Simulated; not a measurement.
# AlAs, a composed functional: a self-consistent calculation at fixed positions

Program: an electronic-structure code (development build), plane waves with its own PAW datasets. The cell is a known structure type with other elements put in, at an estimated volume. It was generated, and needn't be a real material.

## Input

Lengths are in Å, energies in eV and positions fractional. Keys for the starting density, mixing and convergence are left out.

```yaml
crystal:
  lattice:
    - [0.0, 2.804007, 2.804007]
    - [2.804007, 0.0, 2.804007]
    - [2.804007, 2.804007, 0.0]
  atoms:
    - { symbol: Al, position: [0.0, 0.0, 0.0] }
    - { symbol: As, position: [0.25, 0.25, 0.25] }
kpoints:
  mp_grid: { grid: [6, 6, 6], shift: [0.0, 0.0, 0.0] }
magnetization:
  spin_polarized: false
scf:
  occupations: { method: fermi_dirac }
  lower_state_search: "off"
hamiltonian:
  pseudopotentials: { kind: paw }
  xc: { exchange: rpw86, correlation: pbe }
basis:
  ecutwfc: 420
```

## Result

- Free energy: -5437.8645 eV per cell, -2718.9322 eV per atom (its zero depends on the PAW datasets)
- Energy extrapolated to zero smearing: -5437.8645 eV per cell
- Valence electrons: 18
- k-points at the start of the run: 16
- Spin: not polarised

Electrons near each atom are the smooth valence density's integral over a sphere (radii in Å: Al 1.40, As 1.40). The spheres may overlap, only waves up to 11 Å⁻¹ are summed, and the values aren't ionic charges.

| Atom | Electrons |
|---|---|
| Al 1 | 2.30 |
| As 2 | 14.39 |

Long-wave Fourier components of the smooth valence density, as its integral over the cell times exp(-iG·r), in electrons:

| h k l | d, Å | Re | Im |
|---|---|---|---|
| 0 0 1 | 3.238 | 0.67 | -10.7 |
| 0 1 0 | 3.238 | 0.67 | -10.7 |
| 1 0 0 | 3.238 | 0.67 | -10.7 |
| 1 1 1 | 3.238 | 0.67 | 10.7 |
| 0 1 1 | 2.804 | -9.29 | 0.00 |
| 1 0 1 | 2.804 | -9.29 | 0.00 |
| 1 1 0 | 2.804 | -9.29 | 0.00 |
| 0 1 -1 | 1.983 | 6.95 | 0.00 |
| 1 0 -1 | 1.983 | 6.95 | 0.00 |
| 1 1 2 | 1.983 | 6.95 | 0.00 |
| 1 2 1 | 1.983 | 6.95 | 0.00 |
| 1 -1 0 | 1.983 | 6.95 | 0.00 |
| 2 1 1 | 1.983 | 6.95 | 0.00 |
| 0 1 2 | 1.691 | -0.20 | 5.83 |

This state isn't known to be the ground state.
